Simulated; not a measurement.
# Br4Cu4Se4Hg4, a composed functional +U: a self-consistent calculation at fixed positions

Program: an electronic-structure code (development build), plane waves with its own PAW datasets. The cell is a slab in vacuum. It was generated, and needn't be a real material.

## Input

Lengths are in Å, energies in eV and positions fractional. Keys for the starting density, mixing and convergence are left out.

```yaml
crystal:
  lattice:
    - [9.097065, 0.0, 0.0]
    - [0.438993, -10.463334, 0.0]
    - [0.0, 0.0, 20.58794874]
  atoms:
    - { symbol: Br, position: [0.462672, 0.222956, 0.4391101] }
    - { symbol: Br, position: [0.528743, 0.656335, 0.53699676] }
    - { symbol: Cu, position: [0.213829, 0.086647, 0.41286289] }
    - { symbol: Cu, position: [0.217989, 0.353327, 0.47027937] }
    - { symbol: Cu, position: [0.781275, 0.509971, 0.50768396] }
    - { symbol: Cu, position: [0.782715, 0.787699, 0.56682913] }
    - { symbol: Br, position: [0.013029, 0.22517, 0.43693953] }
    - { symbol: Br, position: [0.978117, 0.646112, 0.5355636] }
    - { symbol: Se, position: [0.768935, 0.948634, 0.48933264] }
    - { symbol: Se, position: [0.7638, 0.362029, 0.58008164] }
    - { symbol: Se, position: [0.233376, 0.370092, 0.58713711] }
    - { symbol: Se, position: [0.233617, 0.932116, 0.48815841] }
    - { symbol: Hg, position: [0.788083, 0.154834, 0.53463312] }
    - { symbol: Hg, position: [0.216021, 0.722501, 0.44355594] }
    - { symbol: Hg, position: [0.506339, 0.936756, 0.48964449] }
    - { symbol: Hg, position: [0.500981, 0.361047, 0.58447231] }
kpoints:
  mp_grid: { grid: [2, 2, 1], shift: [0.0, 0.5, 0.0] }
magnetization:
  spin_polarized: false
scf:
  occupations: { method: fermi_dirac }
  lower_state_search: "off"
hamiltonian:
  pseudopotentials: { kind: paw }
  xc: { exchange: r2scan, correlation: pbesol }
  hubbard:
    projectors: all-electron-ortho-atomic
    sites: [{ species: Cu, l: d, u_eff: 6.06 }]
efield:
  axis: 3
  dipole_correction: true
  amplitude: -0.127
basis:
  ecutwfc: 500
```

## Result

- Free energy: -115042.0404 eV per cell, -7190.1275 eV per atom (its zero depends on the PAW datasets)
- Energy extrapolated to zero smearing: -115041.9467 eV per cell
- Valence electrons: 248
- k-points at the start of the run: 2
- Spin: not polarised

Electrons near each atom are the smooth valence density's integral over a sphere (radii in Å: Br 1.40, Cu 1.40, Se 1.40, Hg 1.40). The spheres may overlap, only waves up to 11 Å⁻¹ are summed, and the values aren't ionic charges.

| Atom | Electrons |
|---|---|
| Br 1 | 6.10 |
| Br 2 | 6.07 |
| Cu 3 | 18.49 |
| Cu 4 | 18.31 |
| Cu 5 | 18.54 |
| Cu 6 | 18.40 |
| Br 7 | 6.18 |
| Br 8 | 6.17 |
| Se 9 | 15.30 |
| Se 10 | 15.43 |
| Se 11 | 14.99 |
| Se 12 | 15.22 |
| Hg 13 | 18.72 |
| Hg 14 | 18.49 |
| Hg 15 | 18.63 |
| Hg 16 | 18.66 |

Eigenvalues of the Hubbard occupation matrices (for one spin):

- Cu 3 3d: 0.98 0.99 0.99 1.00 1.00
- Cu 4 3d: 0.99 0.99 0.99 1.00 1.00
- Cu 5 3d: 0.99 0.99 0.99 1.00 1.00
- Cu 6 3d: 0.99 0.99 0.99 1.00 1.00

Long-wave Fourier components of the smooth valence density, as the integral over the cell of the density times exp(-iG·r), in electrons:

| h k l | d, Å | Re | Im |
|---|---|---|---|
| 0 0 1 | 20.588 | -230 | 13.1 |
| 0 1 0 | 10.463 | 5.77 | -23.7 |
| 0 0 2 | 10.294 | 183 | -21.3 |
| 0 1 1 | 9.328 | -0.06 | -5.60 |
| 0 1 -1 | 9.328 | -15.2 | 42.3 |
| 1 0 0 | 9.089 | -7.59 | 0.80 |
| 1 0 1 | 8.315 | -24.7 | -11.9 |
| 1 0 -1 | 8.315 | 38.0 | 5.37 |
| 0 1 2 | 7.338 | 0.03 | 35.6 |
| 0 1 -2 | 7.338 | 24.6 | -44.7 |
| 1 1 0 | 7.009 | -14.9 | 0.15 |
| 0 0 3 | 6.863 | -120 | 21.9 |
| 1 0 2 | 6.813 | 52.6 | 23.7 |
| 1 0 -2 | 6.813 | -60.9 | -4.54 |

This state isn't known to be the ground state.
